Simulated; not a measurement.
# LaRu2Si2, PBE with spin-orbit coupling: a self-consistent calculation at fixed positions

Program: an electronic-structure code (development build), plane waves with its own PAW datasets. The cell matches entry 1538187 of the Crystallography Open Database, at 1.000 times its volume per atom.

## Input

Lengths are in Å, energies in eV and positions fractional. Keys for the starting density, mixing and convergence are left out.

```yaml
crystal:
  lattice:
    - [0.0, 4.2199, 0.0]
    - [4.2199, 0.0, 0.0]
    - [2.10995, 2.10995, -4.975654]
  atoms:
    - { symbol: La, position: [0.0, 0.0, 0.0] }
    - { symbol: Ru, position: [0.75, 0.25, 0.5] }
    - { symbol: Ru, position: [0.25, 0.75, 0.5] }
    - { symbol: Si, position: [0.375, 0.375, 0.25] }
    - { symbol: Si, position: [0.625, 0.625, 0.75] }
kpoints:
  mp_grid: { grid: [5, 5, 4], shift: [0.5, 0.5, 0.5] }
magnetization:
  noncollinear: true
  spin_orbit: true
scf:
  occupations: { method: fermi_dirac }
hamiltonian:
  pseudopotentials: { kind: paw_fr }
  xc: pbe
basis:
  ecutwfc: 420
```

## Result

- Free energy: -19291.7515 eV per cell, -3858.3503 eV per atom (its zero depends on the PAW datasets)
- Energy extrapolated to zero smearing: -19291.6998 eV per cell
- Valence electrons: 51
- k-points at the start of the run: 30
- Spin: spinor wavefunctions, with every site's spin moment under 0.01 μB

Electrons near each atom are the smooth valence density's integral over a sphere (radii in Å: La 1.40, Ru 1.40, Si 1.40). The spheres may overlap, only waves up to 11 Å⁻¹ are summed, and the values aren't ionic charges.

| Atom | Electrons |
|---|---|
| La 1 | 8.25 |
| Ru 2 | 15.31 |
| Ru 3 | 15.31 |
| Si 4 | 3.79 |
| Si 5 | 3.79 |

Long-wave Fourier components of the smooth valence density, as its integral over the cell times exp(-iG·r), in electrons:

| h k l | d, Å | Re | Im |
|---|---|---|---|
| 0 0 1 | 4.976 | -19.1 | 0.00 |
| 0 1 0 | 3.885 | 3.13 | 0.00 |
| 0 1 1 | 3.885 | 3.13 | 0.00 |
| 1 0 0 | 3.885 | 3.13 | 0.00 |
| 1 0 1 | 3.885 | 3.13 | 0.00 |
| 1 1 1 | 2.984 | -13.2 | 0.00 |
| 1 -1 0 | 2.984 | -13.2 | 0.00 |
| 0 1 2 | 2.608 | 3.99 | 0.00 |
| 0 1 -1 | 2.608 | 3.99 | 0.00 |
| 1 0 2 | 2.608 | 3.99 | 0.00 |
| 1 0 -1 | 2.608 | 3.99 | 0.00 |
| 1 1 0 | 2.559 | 19.2 | 0.00 |
| 1 1 2 | 2.559 | 19.2 | 0.00 |
| 1 -1 1 | 2.559 | 19.2 | 0.00 |

This state isn't known to be the ground state.
